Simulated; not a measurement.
# YbSr7F16, PBE +U: a self-consistent calculation at fixed positions

Program: an electronic-structure code (development build), plane waves with its own PAW datasets. The cell is a crystal's, with a point defect. It was generated, and needn't be a real material.

## Input

Lengths are in Å, energies in eV and positions fractional. Keys for the starting density, mixing and convergence are left out.

```yaml
crystal:
  lattice:
    - [0.0, 5.8558501, 5.8558501]
    - [5.8558501, 0.0, 5.8558501]
    - [5.8558501, 5.8558501, 0.0]
  atoms:
    - { symbol: Yb, position: [0.0, 0.0, 0.0], spin: 1.0 }
    - { symbol: Sr, position: [0.0, 0.0, 0.5] }
    - { symbol: Sr, position: [0.0, 0.5, 0.0] }
    - { symbol: Sr, position: [0.0, 0.5, 0.5] }
    - { symbol: Sr, position: [0.5, 0.0, 0.0] }
    - { symbol: Sr, position: [0.5, 0.0, 0.5] }
    - { symbol: Sr, position: [0.5, 0.5, 0.0] }
    - { symbol: Sr, position: [0.5, 0.5, 0.5] }
    - { symbol: F, position: [0.123757568, 0.123757568, 0.123757568] }
    - { symbol: F, position: [0.123757568, 0.123757568, 0.628727295] }
    - { symbol: F, position: [0.123757568, 0.628727295, 0.123757568] }
    - { symbol: F, position: [0.125, 0.625, 0.625] }
    - { symbol: F, position: [0.628727295, 0.123757568, 0.123757568] }
    - { symbol: F, position: [0.625, 0.125, 0.625] }
    - { symbol: F, position: [0.625, 0.625, 0.125] }
    - { symbol: F, position: [0.625, 0.625, 0.625] }
    - { symbol: F, position: [0.375, 0.375, 0.375] }
    - { symbol: F, position: [0.375, 0.375, 0.875] }
    - { symbol: F, position: [0.375, 0.875, 0.375] }
    - { symbol: F, position: [0.371272705, 0.876242432, 0.876242432] }
    - { symbol: F, position: [0.875, 0.375, 0.375] }
    - { symbol: F, position: [0.876242432, 0.371272705, 0.876242432] }
    - { symbol: F, position: [0.876242432, 0.876242432, 0.371272705] }
    - { symbol: F, position: [0.876242432, 0.876242432, 0.876242432] }
kpoints:
  mp_grid: { grid: [3, 3, 3], shift: [0.0, 0.0, 0.0] }
magnetization:
  spin_polarized: true
scf:
  occupations: { method: fermi_dirac }
hamiltonian:
  pseudopotentials: { kind: paw }
  xc: pbe
  hubbard:
    projectors: all-electron-ortho-atomic
    sites: [{ species: Yb, l: f, u_eff: 2.38 }]
basis:
  ecutwfc: 420
total_charge: 1
```

## Result

- Free energy: -51593.5414 eV per cell, -2149.7309 eV per atom (its zero depends on the PAW datasets)
- Energy extrapolated to zero smearing: -51593.4926 eV per cell
- Valence electrons: 205
- k-points at the start of the run: 4
- Spin: collinear

Electrons near each atom are the smooth valence density's integral over a sphere (radii in Å: Yb 1.40, Sr 1.40, F 0.96). The spheres may overlap, only waves up to 11 Å⁻¹ are summed, and the values aren't ionic charges. The spin moments are the program's own, from other spheres that don't overlap.

| Atom | Electrons | Spin moment, μB |
|---|---|---|
| Yb 1 | 21.55 | 0.82 |
| Sr 2 | 8.02 | 0.00 |
| Sr 3 | 8.02 | 0.00 |
| Sr 4 | 8.02 | 0.00 |
| Sr 5 | 8.02 | 0.00 |
| Sr 6 | 8.02 | 0.00 |
| Sr 7 | 8.02 | 0.00 |
| Sr 8 | 8.03 | 0.00 |
| F 9 | 6.70 | 0.01 |
| F 10 | 6.70 | 0.01 |
| F 11 | 6.70 | 0.01 |
| F 12 | 6.71 | 0.00 |
| F 13 | 6.70 | 0.01 |
| F 14 | 6.71 | 0.00 |
| F 15 | 6.71 | 0.00 |
| F 16 | 6.71 | 0.00 |
| F 17 | 6.71 | 0.00 |
| F 18 | 6.71 | 0.00 |
| F 19 | 6.71 | 0.00 |
| F 20 | 6.70 | 0.01 |
| F 21 | 6.71 | 0.00 |
| F 22 | 6.70 | 0.01 |
| F 23 | 6.70 | 0.01 |
| F 24 | 6.70 | 0.01 |

Eigenvalues of the Hubbard occupation matrices (spin up; spin down):

- Yb 1 4f: 1.00 1.00 1.00 1.00 1.00 1.00 1.00; 0.19 1.00 1.00 1.00 1.00 1.00 1.00

Long-wave Fourier components of the smooth valence density, as its integral over the cell times exp(-iG·r), in electrons:

| h k l | d, Å | Re | Im |
|---|---|---|---|
| 0 0 1 | 6.762 | 13.7 | 0.00 |
| 0 1 0 | 6.762 | 13.7 | 0.00 |
| 1 0 0 | 6.762 | 13.7 | 0.00 |
| 1 1 1 | 6.762 | 13.7 | 0.00 |
| 0 1 1 | 5.856 | 14.0 | 0.00 |
| 1 0 1 | 5.856 | 14.0 | 0.00 |
| 1 1 0 | 5.856 | 14.0 | 0.00 |
| 0 1 -1 | 4.141 | 12.5 | 0.00 |
| 1 0 -1 | 4.141 | 12.5 | 0.00 |
| 1 1 2 | 4.141 | 12.5 | 0.00 |
| 1 -1 0 | 4.141 | 12.5 | 0.00 |
| 1 2 1 | 4.141 | 12.5 | 0.00 |
| 2 1 1 | 4.141 | 12.5 | 0.00 |
| 0 1 2 | 3.531 | 12.3 | 0.00 |

This state isn't known to be the ground state.
